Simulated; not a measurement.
# NaBr, HSE06: a self-consistent calculation at fixed positions

Program: an electronic-structure code (development build), plane waves with its own PAW datasets. The cell matches entry 9007464 of the Crystallography Open Database, at 1.005 times its volume per atom.

## Input

Lengths are in Å, energies in eV and positions fractional. Keys for the starting density, mixing and convergence are left out.

```yaml
crystal:
  lattice:
    - [0.0, 2.991779, 2.991779]
    - [2.991779, 0.0, 2.991779]
    - [2.991779, 2.991779, 0.0]
  atoms:
    - { symbol: Na, position: [0.0, 0.0, 0.0] }
    - { symbol: Br, position: [0.5, 0.5, 0.5] }
kpoints:
  mp_grid: { grid: [3, 3, 3], shift: [0, 0, 0] }
magnetization:
  spin_polarized: false
scf:
  occupations: { method: fermi_dirac, width: 0.1193 }
hamiltonian:
  pseudopotentials: { kind: paw }
  xc: hse06
basis:
  ecutwfc: 420
```

## Result

The hybrid ran on the mesh above. Its free energy and density were then corrected to a 5×5×5 mesh, by adding the change that a PBE run showed between the two meshes.

- Free energy: -4274.9440 eV per cell, -2137.4720 eV per atom (its zero depends on the PAW datasets)
- Valence electrons: 16
- k-points at the start of the run: 4
- Spin: not polarised

Electrons near each atom are the smooth valence density's integral over a sphere (radii in Å: Na 1.40, Br 1.40). The spheres may overlap, only waves up to 11 Å⁻¹ are summed, and the values aren't ionic charges.

| Atom | Electrons |
|---|---|
| Na 1 | 8.21 |
| Br 2 | 6.14 |

Long-wave Fourier components of the smooth valence density, as its integral over the cell times exp(-iG·r), in electrons:

| h k l | d, Å | Re | Im |
|---|---|---|---|
| 0 0 1 | 3.455 | 3.33 | 0.00 |
| 0 1 0 | 3.455 | 3.33 | 0.00 |
| 1 0 0 | 3.455 | 3.33 | 0.00 |
| 1 1 1 | 3.455 | 3.33 | 0.00 |
| 0 1 1 | 2.992 | 9.51 | 0.00 |
| 1 0 1 | 2.992 | 9.51 | 0.00 |
| 1 1 0 | 2.992 | 9.51 | 0.00 |
| 0 1 -1 | 2.115 | 6.54 | 0.00 |
| 1 0 -1 | 2.115 | 6.54 | 0.00 |
| 1 1 2 | 2.115 | 6.54 | 0.00 |
| 1 2 1 | 2.115 | 6.54 | 0.00 |
| 1 -1 0 | 2.115 | 6.54 | 0.00 |
| 2 1 1 | 2.115 | 6.54 | 0.00 |
| 1 1 -1 | 1.804 | 4.59 | 0.00 |

This state isn't known to be the ground state.
